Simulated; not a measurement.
# SiCo2Mn, r2SCAN: a self-consistent calculation at fixed positions

Program: an electronic-structure code (development build), plane waves with its own PAW datasets. The cell is strained, with displaced atoms. It was generated, and needn't be a real material.

## Input

Lengths are in Å, energies in eV and positions fractional. Keys for the starting density, mixing and convergence are left out.

```yaml
crystal:
  lattice:
    - [0.008185, 2.780236, 2.789407]
    - [2.819855, -0.011528, 2.80912]
    - [2.817168, 2.797262, -0.008841]
  atoms:
    - { symbol: Si, position: [0.471786, 0.516392, 0.499848] }
    - { symbol: Co, position: [0.247012, 0.272508, 0.273186], spin: 3.0 }
    - { symbol: Co, position: [0.799079, 0.713772, 0.744776], spin: 3.0 }
    - { symbol: Mn, position: [0.006628, 0.01985, 0.960611], spin: -4.5 }
kpoints:
  mp_grid: { grid: [6, 6, 6], shift: [0.5, 0.5, 0.5] }
magnetization:
  spin_polarized: true
scf:
  occupations: { method: methfessel_paxton, width: 0.0128 }
hamiltonian:
  pseudopotentials: { kind: paw }
  xc: r2scan
basis:
  ecutwfc: 500
```

## Result

- Free energy: -14807.4703 eV per cell, -3701.8676 eV per atom (its zero depends on the PAW datasets)
- Energy extrapolated to zero smearing: -14807.4703 eV per cell
- Valence electrons: 53
- k-points at the start of the run: 108
- Spin: collinear
- Total spin moment of the cell: about -5.0 μB

Electrons near each atom are the smooth valence density's integral over a sphere (radii in Å: Si 1.40, Co 1.39, Mn 1.40). The spheres may overlap, only waves up to 11 Å⁻¹ are summed, and the values aren't ionic charges. The spin moments are the program's own, from other spheres that don't overlap.

| Atom | Electrons | Spin moment, μB |
|---|---|---|
| Si 1 | 4.01 | 0.04 |
| Co 2 | 17.24 | -1.08 |
| Co 3 | 17.27 | -1.07 |
| Mn 4 | 15.01 | -2.99 |

Long-wave Fourier components of the smooth valence density, as the integral over the cell of the density times exp(-iG·r), in electrons:

| h k l | d, Å | Re | Im |
|---|---|---|---|
| 0 1 0 | 3.251 | 4.65 | -1.43 |
| 0 0 1 | 3.247 | 6.89 | 2.82 |
| 1 1 1 | 3.233 | 12.4 | 0.31 |
| 1 0 0 | 3.221 | 13.8 | -1.33 |
| 0 1 1 | 2.814 | -12.7 | 1.45 |
| 1 1 0 | 2.804 | -13.6 | 0.92 |
| 1 0 1 | 2.794 | -13.2 | 7.13 |
| 1 2 1 | 1.990 | 25.5 | -2.41 |
| 0 1 -1 | 1.989 | 25.8 | -0.81 |
| 1 1 2 | 1.985 | 25.2 | -1.57 |
| 1 0 -1 | 1.982 | 25.3 | -3.73 |
| 1 -1 0 | 1.981 | 24.8 | -2.71 |
| 2 1 1 | 1.969 | 25.2 | -5.33 |
| 0 2 1 | 1.698 | 13.6 | 0.18 |

This state isn't known to be the ground state.
